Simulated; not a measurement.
# O2C2N4H8, PBEsol: a self-consistent calculation at fixed positions

Program: an electronic-structure code (development build), plane waves with its own PAW datasets. The cell is a slab in vacuum. It was generated, and needn't be a real material.

## Input

Lengths are in Å, energies in eV and positions fractional. Keys for the starting density, mixing and convergence are left out.

```yaml
crystal:
  lattice:
    - [4.83522, 0.0, 0.0]
    - [0.211527, -5.620324, 0.0]
    - [0.0, 0.0, 22.0435799]
  atoms:
    - { symbol: O, position: [0.395446, 0.011983, 0.56198487] }
    - { symbol: O, position: [0.585553, 0.504499, 0.44013221] }
    - { symbol: C, position: [0.650815, 0.016258, 0.56306628] }
    - { symbol: C, position: [0.316076, 0.505478, 0.43974886] }
    - { symbol: "N", position: [0.802483, 0.87778, 0.59787896] }
    - { symbol: "N", position: [0.174659, 0.366416, 0.40453075] }
    - { symbol: "N", position: [0.797813, 0.165371, 0.52696553] }
    - { symbol: "N", position: [0.168552, 0.657686, 0.4727655] }
    - { symbol: H, position: [0.732784, 0.731209, 0.38009444] }
    - { symbol: H, position: [0.249529, 0.258663, 0.61990556] }
    - { symbol: H, position: [0.698185, 0.268834, 0.49523381] }
    - { symbol: H, position: [0.272194, 0.781727, 0.5025513] }
    - { symbol: H, position: [0.04413, 0.921708, 0.59249792] }
    - { symbol: H, position: [0.906421, 0.406651, 0.41515637] }
    - { symbol: H, position: [0.068793, 0.122272, 0.53781043] }
    - { symbol: H, position: [0.921384, 0.607921, 0.46328045] }
kpoints:
  mp_grid: { grid: [4, 3, 1], shift: [0.5, 0.5, 0.0] }
magnetization:
  spin_polarized: false
scf:
  occupations: { method: fermi_dirac }
hamiltonian:
  pseudopotentials: { kind: paw }
  xc: pbesol
basis:
  ecutwfc: 420
efield:
  axis: 3
  dipole_correction: true
```

## Result

- Free energy: -3242.9988 eV per cell, -202.6874 eV per atom (its zero depends on the PAW datasets)
- Energy extrapolated to zero smearing: -3242.8570 eV per cell
- Valence electrons: 48
- k-points at the start of the run: 6
- Spin: not polarised

Electrons near each atom are the smooth valence density's integral over a sphere (radii in Å: O 0.95, C 1.06, N 1.02, H 0.66). The spheres may overlap, only waves up to 11 Å⁻¹ are summed, and the values aren't ionic charges.

| Atom | Electrons |
|---|---|
| O 1 | 5.93 |
| O 2 | 5.83 |
| C 3 | 5.78 |
| C 4 | 5.63 |
| N 5 | 5.16 |
| N 6 | 5.06 |
| N 7 | 5.31 |
| N 8 | 5.39 |
| H 9 | 0.38 |
| H 10 | 0.38 |
| H 11 | 0.94 |
| H 12 | 0.80 |
| H 13 | 0.69 |
| H 14 | 0.59 |
| H 15 | 0.54 |
| H 16 | 0.61 |

Long-wave Fourier components of the smooth valence density, as its integral over the cell times exp(-iG·r), in electrons:

| h k l | d, Å | Re | Im |
|---|---|---|---|
| 0 0 1 | 22.044 | -43.3 | 0.22 |
| 0 0 2 | 11.022 | 30.8 | -0.27 |
| 0 0 3 | 7.348 | -15.0 | 0.07 |
| 0 1 0 | 5.620 | -0.07 | -0.96 |
| 0 0 4 | 5.511 | 0.58 | 0.32 |
| 0 1 1 | 5.446 | -1.23 | 12.7 |
| 0 1 -1 | 5.446 | 1.56 | -10.9 |
| 0 1 2 | 5.007 | 1.42 | -21.4 |
| 0 1 -2 | 5.007 | -2.24 | 19.9 |
| 1 0 0 | 4.832 | -2.67 | 0.02 |
| 1 0 1 | 4.720 | -1.57 | -0.43 |
| 1 0 -1 | 4.720 | 6.93 | 0.49 |
| 0 1 3 | 4.464 | -0.08 | 24.9 |
| 0 1 -3 | 4.464 | 1.43 | -24.1 |

This state isn't known to be the ground state.
